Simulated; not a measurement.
# Mg2Li2In6, PBE: a self-consistent calculation at fixed positions

Program: an electronic-structure code (development build), plane waves with its own PAW datasets. The cell is a known structure type with other elements put in, at an estimated volume. It was generated, and needn't be a real material.

## Input

Lengths are in Å, energies in eV and positions fractional. Keys for the starting density, mixing and convergence are left out.

```yaml
crystal:
  lattice:
    - [3.215088, 5.568695, 0.0]
    - [-3.215088, 5.568695, 0.0]
    - [-3.215088, 1.856227, 5.893262]
  atoms:
    - { symbol: Mg, position: [0.35986, 0.28028, 0.07958] }
    - { symbol: Mg, position: [0.64014, 0.71972, 0.92042] }
    - { symbol: Li, position: [0.1459, 0.7082, 0.4377] }
    - { symbol: Li, position: [0.8541, 0.2918, 0.5623] }
    - { symbol: In, position: [0.5649, 0.21076, 0.73725] }
    - { symbol: In, position: [0.22434, 0.82765, 0.73725] }
    - { symbol: In, position: [0.94801, 0.48709, 0.73725] }
    - { symbol: In, position: [0.4351, 0.78924, 0.26275] }
    - { symbol: In, position: [0.77566, 0.17235, 0.26275] }
    - { symbol: In, position: [0.05199, 0.51291, 0.26275] }
kpoints:
  mp_grid: { grid: [4, 4, 3], shift: [0.0, 0.0, 0.5] }
magnetization:
  spin_polarized: false
scf:
  occupations: { method: fermi_dirac }
  lower_state_search: "off"
hamiltonian:
  pseudopotentials: { kind: paw }
  xc: pbe
basis:
  ecutwfc: 420
```

## Result

- Free energy: -37839.6183 eV per cell, -3783.9618 eV per atom (its zero depends on the PAW datasets)
- Energy extrapolated to zero smearing: -37839.5343 eV per cell
- Valence electrons: 104
- k-points at the start of the run: 26
- Spin: not polarised

Electrons near each atom are the smooth valence density's integral over a sphere (radii in Å: Mg 1.40, Li 1.40, In 1.40). The spheres may overlap, only waves up to 11 Å⁻¹ are summed, and the values aren't ionic charges.

| Atom | Electrons |
|---|---|
| Mg 1 | 9.28 |
| Mg 2 | 9.28 |
| Li 3 | 3.41 |
| Li 4 | 3.41 |
| In 5 | 11.53 |
| In 6 | 11.53 |
| In 7 | 11.54 |
| In 8 | 11.53 |
| In 9 | 11.53 |
| In 10 | 11.54 |

Long-wave Fourier components of the smooth valence density, as its integral over the cell times exp(-iG·r), in electrons:

| h k l | d, Å | Re | Im |
|---|---|---|---|
| 0 0 1 | 5.893 | 5.58 | 0.00 |
| 0 1 1 | 5.311 | -3.99 | 0.00 |
| 1 0 0 | 5.311 | -3.98 | 0.00 |
| 1 1 0 | 5.311 | -4.00 | 0.00 |
| 0 1 0 | 4.712 | -10.1 | 0.00 |
| 1 0 -1 | 4.712 | -10.1 | 0.00 |
| 1 1 1 | 4.712 | -10.1 | 0.00 |
| 0 1 2 | 3.462 | -13.3 | 0.00 |
| 1 0 1 | 3.462 | -13.3 | 0.00 |
| 1 1 -1 | 3.462 | -13.3 | 0.00 |
| 1 -1 -1 | 3.215 | -4.65 | 0.00 |
| 1 2 1 | 3.215 | -4.65 | 0.00 |
| 2 1 0 | 3.215 | -4.66 | 0.00 |
| 0 1 -1 | 2.985 | 1.68 | 0.00 |

This state isn't known to be the ground state.
